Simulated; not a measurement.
# CaMg2As2, r2SCAN: a self-consistent calculation at fixed positions

Program: an electronic-structure code (development build), plane waves with its own PAW datasets. The cell is a known structure type with other elements put in, at an estimated volume, with no exact symmetry. It was generated, and needn't be a real material.

## Input

Lengths are in Å, energies in eV and positions fractional. Keys for the starting density, mixing and convergence are left out.

```yaml
crystal:
  lattice:
    - [4.32476205, 0.17690361, -0.01190106]
    - [-2.0091774, 3.59272969, -0.03072441]
    - [-0.01935881, -0.06888476, 7.04351427]
  atoms:
    - { symbol: Ca, position: [0.9618, 0.972435, 0.011055] }
    - { symbol: Mg, position: [0.360859, 0.672142, 0.618111] }
    - { symbol: Mg, position: [0.714447, 0.350536, 0.370793] }
    - { symbol: As, position: [0.328993, 0.686403, 0.233743] }
    - { symbol: As, position: [0.689825, 0.383644, 0.752627] }
kpoints:
  mp_grid: { grid: [5, 5, 3], shift: [0.0, 0.0, 0.5] }
magnetization:
  spin_polarized: false
scf:
  occupations: { method: fermi_dirac }
  lower_state_search: "off"
hamiltonian:
  pseudopotentials: { kind: paw }
  xc: r2scan
basis:
  ecutwfc: 500
```

## Result

- Free energy: -15408.7865 eV per cell, -3081.7573 eV per atom (its zero depends on the PAW datasets)
- Energy extrapolated to zero smearing: -15408.7864 eV per cell
- Valence electrons: 60
- k-points at the start of the run: 38
- Spin: not polarised

Electrons near each atom are the smooth valence density's integral over a sphere (radii in Å: Ca 1.40, Mg 1.40, As 1.40). The spheres may overlap, only waves up to 11 Å⁻¹ are summed, and the values aren't ionic charges.

| Atom | Electrons |
|---|---|
| Ca 1 | 8.46 |
| Mg 2 | 9.05 |
| Mg 3 | 9.02 |
| As 4 | 14.32 |
| As 5 | 14.30 |

Long-wave Fourier components of the smooth valence density, as the integral over the cell of the density times exp(-iG·r), in electrons:

| h k l | d, Å | Re | Im |
|---|---|---|---|
| 0 0 1 | 7.042 | -2.72 | -0.95 |
| 1 0 0 | 3.861 | -10.2 | 3.81 |
| 0 1 0 | 3.671 | -14.8 | 4.64 |
| 1 -1 0 | 3.592 | -12.5 | -0.08 |
| 0 0 2 | 3.521 | -15.7 | -2.79 |
| 1 0 -1 | 3.406 | 20.8 | 1.16 |
| 1 0 1 | 3.365 | -0.59 | -1.43 |
| 0 1 -1 | 3.282 | 2.46 | 4.69 |
| 0 1 1 | 3.230 | 19.1 | -2.20 |
| 1 -1 1 | 3.208 | 20.1 | 4.07 |
| 1 -1 -1 | 3.192 | 0.80 | -4.24 |
| 1 0 -2 | 2.620 | 25.4 | -3.13 |
| 1 0 2 | 2.584 | -1.23 | 2.65 |
| 0 1 -2 | 2.566 | 1.72 | 0.48 |

This state isn't known to be the ground state.
